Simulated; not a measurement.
# K16F15N, PBE: a self-consistent calculation at fixed positions

Program: an electronic-structure code (development build), plane waves with its own PAW datasets. The cell is a crystal's, with a point defect. It was generated, and needn't be a real material.

## Input

Lengths are in Å, energies in eV and positions fractional. Keys for the starting density, mixing and convergence are left out.

```yaml
crystal:
  lattice:
    - [-5.42971846, 5.42971846, 5.42971846]
    - [5.42971846, -5.42971846, 5.42971846]
    - [5.42971846, 5.42971846, -5.42971846]
  atoms:
    - { symbol: K, position: [0.002217136, 0.002217136, 0.0] }
    - { symbol: K, position: [0.002217136, 0.25, 0.752217136] }
    - { symbol: K, position: [0.0, 0.5, 0.5] }
    - { symbol: K, position: [0.0, 0.75, 0.25] }
    - { symbol: K, position: [0.25, 0.002217136, 0.752217136] }
    - { symbol: K, position: [0.25, 0.25, 0.5] }
    - { symbol: K, position: [0.25, 0.497782864, 0.247782864] }
    - { symbol: K, position: [0.25, 0.75, 0.0] }
    - { symbol: K, position: [0.5, 0.0, 0.5] }
    - { symbol: K, position: [0.497782864, 0.25, 0.247782864] }
    - { symbol: K, position: [0.497782864, 0.497782864, 0.0] }
    - { symbol: K, position: [0.5, 0.75, 0.75] }
    - { symbol: K, position: [0.75, 0.0, 0.25] }
    - { symbol: K, position: [0.75, 0.25, 0.0] }
    - { symbol: K, position: [0.75, 0.5, 0.75] }
    - { symbol: K, position: [0.75, 0.75, 0.5] }
    - { symbol: F, position: [0.5, 0.5, 0.5] }
    - { symbol: F, position: [0.5, 0.75, 0.25] }
    - { symbol: F, position: [0.5, 0.0, 0.0] }
    - { symbol: F, position: [0.5, 0.25, 0.75] }
    - { symbol: F, position: [0.75, 0.5, 0.25] }
    - { symbol: F, position: [0.75, 0.75, 0.0] }
    - { symbol: F, position: [0.75, 0.0, 0.75] }
    - { symbol: F, position: [0.75, 0.25, 0.5] }
    - { symbol: F, position: [0.0, 0.5, 0.0] }
    - { symbol: F, position: [0.0, 0.75, 0.75] }
    - { symbol: F, position: [0.0, 0.0, 0.5] }
    - { symbol: F, position: [0.0, 0.25, 0.25] }
    - { symbol: F, position: [0.25, 0.5, 0.75] }
    - { symbol: F, position: [0.25, 0.75, 0.5] }
    - { symbol: F, position: [0.25, 0.0, 0.25] }
    - { symbol: "N", position: [0.25, 0.25, 0.0], spin: 2.0 }
kpoints:
  mp_grid: { grid: [3, 3, 3], shift: [0.0, 0.0, 0.0] }
magnetization:
  spin_polarized: true
scf:
  occupations: { method: gaussian, width: 0.0208 }
hamiltonian:
  pseudopotentials: { kind: paw }
  xc: pbe
basis:
  ecutwfc: 420
```

## Result

- Free energy: -37150.6521 eV per cell, -1160.9579 eV per atom (its zero depends on the PAW datasets)
- Energy extrapolated to zero smearing: -37150.6521 eV per cell
- Valence electrons: 254
- k-points at the start of the run: 14 (the crystal's symmetry wasn't imposed)
- Spin: collinear

Electrons near each atom are the smooth valence density's integral over a sphere (radii in Å: K 1.40, F 0.96, N 1.02). The spheres may overlap, only waves up to 11 Å⁻¹ are summed, and the values aren't ionic charges. The spin moments are the program's own, from other spheres that don't overlap.

| Atom | Electrons | Spin moment, μB |
|---|---|---|
| K 1 | 7.87 | 0.01 |
| K 2 | 7.87 | 0.01 |
| K 3 | 7.86 | 0.00 |
| K 4 | 7.86 | 0.00 |
| K 5 | 7.87 | 0.01 |
| K 6 | 7.86 | 0.00 |
| K 7 | 7.87 | 0.01 |
| K 8 | 7.86 | 0.00 |
| K 9 | 7.86 | 0.00 |
| K 10 | 7.87 | 0.01 |
| K 11 | 7.87 | 0.01 |
| K 12 | 7.86 | 0.00 |
| K 13 | 7.86 | 0.00 |
| K 14 | 7.86 | 0.00 |
| K 15 | 7.86 | 0.00 |
| K 16 | 7.86 | 0.00 |
| F 17 | 6.68 | 0.00 |
| F 18 | 6.68 | 0.00 |
| F 19 | 6.68 | 0.00 |
| F 20 | 6.68 | 0.00 |
| F 21 | 6.68 | 0.00 |
| F 22 | 6.68 | 0.00 |
| F 23 | 6.68 | 0.00 |
| F 24 | 6.68 | 0.00 |
| F 25 | 6.68 | 0.00 |
| F 26 | 6.68 | 0.00 |
| F 27 | 6.68 | 0.00 |
| F 28 | 6.68 | 0.00 |
| F 29 | 6.68 | 0.00 |
| F 30 | 6.68 | 0.00 |
| F 31 | 6.68 | 0.00 |
| N 32 | 4.39 | 1.66 |

Long-wave Fourier components of the smooth valence density, as its integral over the cell times exp(-iG·r), in electrons:

| h k l | d, Å | Re | Im |
|---|---|---|---|
| 0 0 1 | 7.679 | -1.67 | 0.00 |
| 0 1 0 | 7.679 | 0.00 | 1.67 |
| 0 1 -1 | 7.679 | 0.00 | 1.63 |
| 1 0 0 | 7.679 | 0.00 | 1.67 |
| 1 0 -1 | 7.679 | 0.00 | 1.63 |
| 1 -1 0 | 7.679 | -1.63 | 0.00 |
| 1 1 -1 | 5.430 | 2.13 | 0.00 |
| 1 -1 1 | 5.430 | -2.13 | 0.00 |
| 1 -1 -1 | 5.430 | -2.13 | 0.00 |
| 0 1 1 | 4.433 | 0.00 | 1.94 |
| 0 1 -2 | 4.433 | 0.00 | 1.78 |
| 0 2 -1 | 4.433 | 1.78 | 0.00 |
| 1 0 1 | 4.433 | 0.00 | 1.94 |
| 1 0 -2 | 4.433 | 0.00 | 1.78 |

This state isn't known to be the ground state.
